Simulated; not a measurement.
# NaNbO2, PBE0: a self-consistent calculation at fixed positions

Program: an electronic-structure code (development build), plane waves with its own PAW datasets. The cell is a crystal's, with a point defect. It was generated, and needn't be a real material.

## Input

Lengths are in Å, energies in eV and positions fractional. Keys for the starting density, mixing and convergence are left out.

```yaml
crystal:
  lattice:
    - [3.87671, 0.028461, 0.077265]
    - [0.028461, 3.839754, 0.005425]
    - [0.077265, 0.005425, 3.869769]
  atoms:
    - { symbol: Na, position: [0.988696, 0.006115, 0.003079] }
    - { symbol: Nb, position: [0.504536, 0.495471, 0.501571], spin: 1.0 }
    - { symbol: O, position: [0.493239, 0.495325, 0.002024] }
    - { symbol: O, position: [0.996939, 0.506544, 0.492534] }
kpoints:
  mp_grid: { grid: [5, 5, 5], shift: [0, 0, 0] }
magnetization:
  spin_polarized: true
scf:
  occupations: { method: fermi_dirac, width: 0.021 }
hamiltonian:
  pseudopotentials: { kind: paw }
  xc: pbe0
basis:
  ecutwfc: 420
```

## Result

- Free energy: -7177.6167 eV per cell, -1794.4042 eV per atom (its zero depends on the PAW datasets)
- Energy extrapolated to zero smearing: -7177.6165 eV per cell
- Valence electrons: 34
- k-points at the start of the run: 63
- Spin: collinear
- Total spin moment of the cell: about 0.8 μB

Electrons near each atom are the smooth valence density's integral over a sphere (radii in Å: Na 1.40, Nb 1.40, O 0.95). The spheres may overlap, only waves up to 11 Å⁻¹ are summed, and the values aren't ionic charges. The spin moments are the program's own, from other spheres that don't overlap.

| Atom | Electrons | Spin moment, μB |
|---|---|---|
| Na 1 | 8.26 | 0.01 |
| Nb 2 | 11.96 | 0.33 |
| O 3 | 5.82 | -0.04 |
| O 4 | 5.82 | -0.04 |

Long-wave Fourier components of the smooth valence density, as its integral over the cell times exp(-iG·r), in electrons:

| h k l | d, Å | Re | Im |
|---|---|---|---|
| 1 0 0 | 3.874 | -1.18 | 0.65 |
| 0 0 1 | 3.868 | -1.15 | -0.37 |
| 0 1 0 | 3.839 | -11.2 | -0.45 |
| 1 0 1 | 2.793 | 4.08 | -0.33 |
| 1 1 0 | 2.747 | 12.3 | 0.60 |
| 0 1 1 | 2.728 | 12.3 | -0.31 |
| 0 1 -1 | 2.721 | 12.2 | -0.45 |
| 1 -1 0 | 2.707 | 12.2 | 0.15 |
| 1 0 -1 | 2.684 | 3.88 | 0.34 |
| 1 1 1 | 2.272 | 8.31 | 0.43 |
| 1 -1 1 | 2.246 | 8.23 | 1.20 |
| 1 1 -1 | 2.209 | 8.16 | 0.32 |
| 1 -1 -1 | 2.191 | 8.11 | 1.07 |
| 2 0 0 | 1.937 | 14.6 | 0.90 |

This state isn't known to be the ground state.
